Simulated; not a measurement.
# Br8SiI3, a composed functional: a self-consistent calculation at fixed positions

Program: an electronic-structure code (development build), plane waves with its own PAW datasets. The cell is a known structure type with other elements put in, at an estimated volume. It was generated, and needn't be a real material.

## Input

Lengths are in Å, energies in eV and positions fractional. Keys for the starting density, mixing and convergence are left out.

```yaml
crystal:
  lattice:
    - [7.114612, 0.0, 0.0]
    - [1.045191, 7.060961, 0.0]
    - [0.975827, 0.08037, 7.756719]
  atoms:
    - { symbol: Br, position: [0.50023, 0.24321, 0.91687] }
    - { symbol: Br, position: [0.49977, 0.75679, 0.08313] }
    - { symbol: Br, position: [0.83411, 0.22296, 0.49312] }
    - { symbol: Br, position: [0.16589, 0.77704, 0.50688] }
    - { symbol: Br, position: [0.71984, 0.70372, 0.43366] }
    - { symbol: Br, position: [0.28016, 0.29628, 0.56634] }
    - { symbol: Si, position: [0.0, 0.5, 0.5] }
    - { symbol: I, position: [0.0, 0.0, 0.0] }
    - { symbol: I, position: [0.65577, 0.2333, 0.16952] }
    - { symbol: I, position: [0.34423, 0.7667, 0.83048] }
    - { symbol: Br, position: [0.10925, 0.46646, 0.20112] }
    - { symbol: Br, position: [0.89075, 0.53354, 0.79888] }
kpoints:
  mp_grid: { grid: [3, 3, 3], shift: [0.0, 0.0, 0.5] }
magnetization:
  spin_polarized: false
scf:
  occupations: { method: fermi_dirac, width: 0.0183 }
  lower_state_search: "off"
hamiltonian:
  pseudopotentials: { kind: paw }
  xc: { exchange: { slater: 0.86, b88: 0.14 }, correlation: pbesol }
basis:
  ecutwfc: 420
```

## Result

- Free energy: -44066.0845 eV per cell, -3672.1737 eV per atom (its zero depends on the PAW datasets)
- Energy extrapolated to zero smearing: -44066.0749 eV per cell
- Valence electrons: 111
- k-points at the start of the run: 14
- Spin: not polarised

Electrons near each atom are the smooth valence density's integral over a sphere (radii in Å: Br 1.40, Si 1.40, I 1.40). The spheres may overlap, only waves up to 11 Å⁻¹ are summed, and the values aren't ionic charges.

| Atom | Electrons |
|---|---|
| Br 1 | 6.06 |
| Br 2 | 6.06 |
| Br 3 | 6.00 |
| Br 4 | 6.00 |
| Br 5 | 6.00 |
| Br 6 | 6.00 |
| Si 7 | 3.52 |
| I 8 | 14.93 |
| I 9 | 15.00 |
| I 10 | 15.00 |
| Br 11 | 6.01 |
| Br 12 | 6.01 |

Long-wave Fourier components of the smooth valence density, as its integral over the cell times exp(-iG·r), in electrons:

| h k l | d, Å | Re | Im |
|---|---|---|---|
| 0 0 1 | 7.757 | 18.0 | 0.00 |
| 0 1 0 | 7.061 | 2.73 | 0.00 |
| 1 0 0 | 6.985 | 2.57 | 0.00 |
| 1 0 1 | 5.538 | 12.3 | 0.00 |
| 1 1 0 | 5.367 | 23.7 | 0.00 |
| 0 1 1 | 5.248 | -1.30 | 0.00 |
| 0 1 -1 | 5.195 | 33.4 | 0.00 |
| 1 0 -1 | 4.902 | -23.2 | 0.00 |
| 1 -1 0 | 4.643 | -16.2 | 0.00 |
| 1 1 1 | 4.640 | 33.3 | 0.00 |
| 1 1 -1 | 4.218 | 8.21 | 0.00 |
| 1 -1 1 | 4.121 | 0.73 | 0.00 |
| 0 0 2 | 3.878 | 11.9 | 0.00 |
| 1 -1 -1 | 3.859 | 0.33 | 0.00 |

This state isn't known to be the ground state.
